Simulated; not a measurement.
# W2Cl8S2, r2SCAN: a self-consistent calculation at fixed positions

Program: an electronic-structure code (development build), plane waves with its own PAW datasets. The cell is a slab in vacuum. It was generated, and needn't be a real material.

## Input

Lengths are in Å, energies in eV and positions fractional. Keys for the starting density, mixing and convergence are left out.

```yaml
crystal:
  lattice:
    - [8.245383, 0.0, 0.0]
    - [-1.712697, -6.779948, 0.0]
    - [0.0, 0.0, 16.44946]
  atoms:
    - { symbol: W, position: [0.567221, 0.283107, 0.324832] }
    - { symbol: W, position: [0.05438, 0.78234, 0.236662] }
    - { symbol: Cl, position: [0.309315, 0.277205, 0.304592] }
    - { symbol: Cl, position: [0.300613, 0.761088, 0.24891] }
    - { symbol: Cl, position: [0.866344, 0.382307, 0.327864] }
    - { symbol: Cl, position: [0.751174, 0.682938, 0.249148] }
    - { symbol: S, position: [0.679027, 0.97153, 0.034665] }
    - { symbol: S, position: [0.157456, 0.036314, 0.172094] }
    - { symbol: Cl, position: [0.645144, 0.453679, 0.087892] }
    - { symbol: Cl, position: [0.206834, 0.562102, 0.127429] }
    - { symbol: Cl, position: [0.748295, 0.175093, 0.200816] }
    - { symbol: Cl, position: [0.080116, 0.85831, 0.01896] }
kpoints:
  mp_grid: { grid: [3, 3, 1], shift: [0.5, 0.5, 0.0] }
magnetization:
  spin_polarized: false
scf:
  occupations: { method: gaussian, width: 0.0217 }
  lower_state_search: "off"
hamiltonian:
  pseudopotentials: { kind: paw }
  xc: r2scan
basis:
  ecutwfc: 500
```

## Result

- Free energy: -31264.8380 eV per cell, -2605.4032 eV per atom (its zero depends on the PAW datasets)
- Energy extrapolated to zero smearing: -31264.8328 eV per cell
- Valence electrons: 96
- k-points at the start of the run: 5
- Spin: not polarised

Electrons near each atom are the smooth valence density's integral over a sphere (radii in Å: W 1.40, Cl 1.28, S 1.32). The spheres may overlap, only waves up to 11 Å⁻¹ are summed, and the values aren't ionic charges.

| Atom | Electrons |
|---|---|
| W 1 | 12.11 |
| W 2 | 12.65 |
| Cl 3 | 6.33 |
| Cl 4 | 6.43 |
| Cl 5 | 6.24 |
| Cl 6 | 6.19 |
| S 7 | 4.63 |
| S 8 | 5.42 |
| Cl 9 | 5.96 |
| Cl 10 | 6.05 |
| Cl 11 | 6.04 |
| Cl 12 | 5.98 |

Long-wave Fourier components of the smooth valence density, as the integral over the cell of the density times exp(-iG·r), in electrons:

| h k l | d, Å | Re | Im |
|---|---|---|---|
| 0 0 1 | 16.450 | 17.8 | -73.9 |
| 0 0 2 | 8.225 | -35.1 | -6.96 |
| 1 0 0 | 7.994 | 4.30 | 2.79 |
| 1 0 1 | 7.190 | 7.87 | -4.31 |
| 1 0 -1 | 7.190 | 6.67 | 1.44 |
| 0 1 0 | 6.780 | -2.77 | 1.17 |
| 0 1 1 | 6.268 | 5.30 | 18.8 |
| 0 1 -1 | 6.268 | 7.43 | 8.12 |
| 1 -1 0 | 5.938 | -7.91 | -28.1 |
| 1 0 2 | 5.732 | -7.76 | -5.83 |
| 1 0 -2 | 5.732 | 1.77 | 12.1 |
| 1 -1 1 | 5.585 | -22.0 | 8.27 |
| 1 -1 -1 | 5.585 | 23.9 | -6.12 |
| 0 0 3 | 5.483 | 13.6 | 16.8 |

This state isn't known to be the ground state.
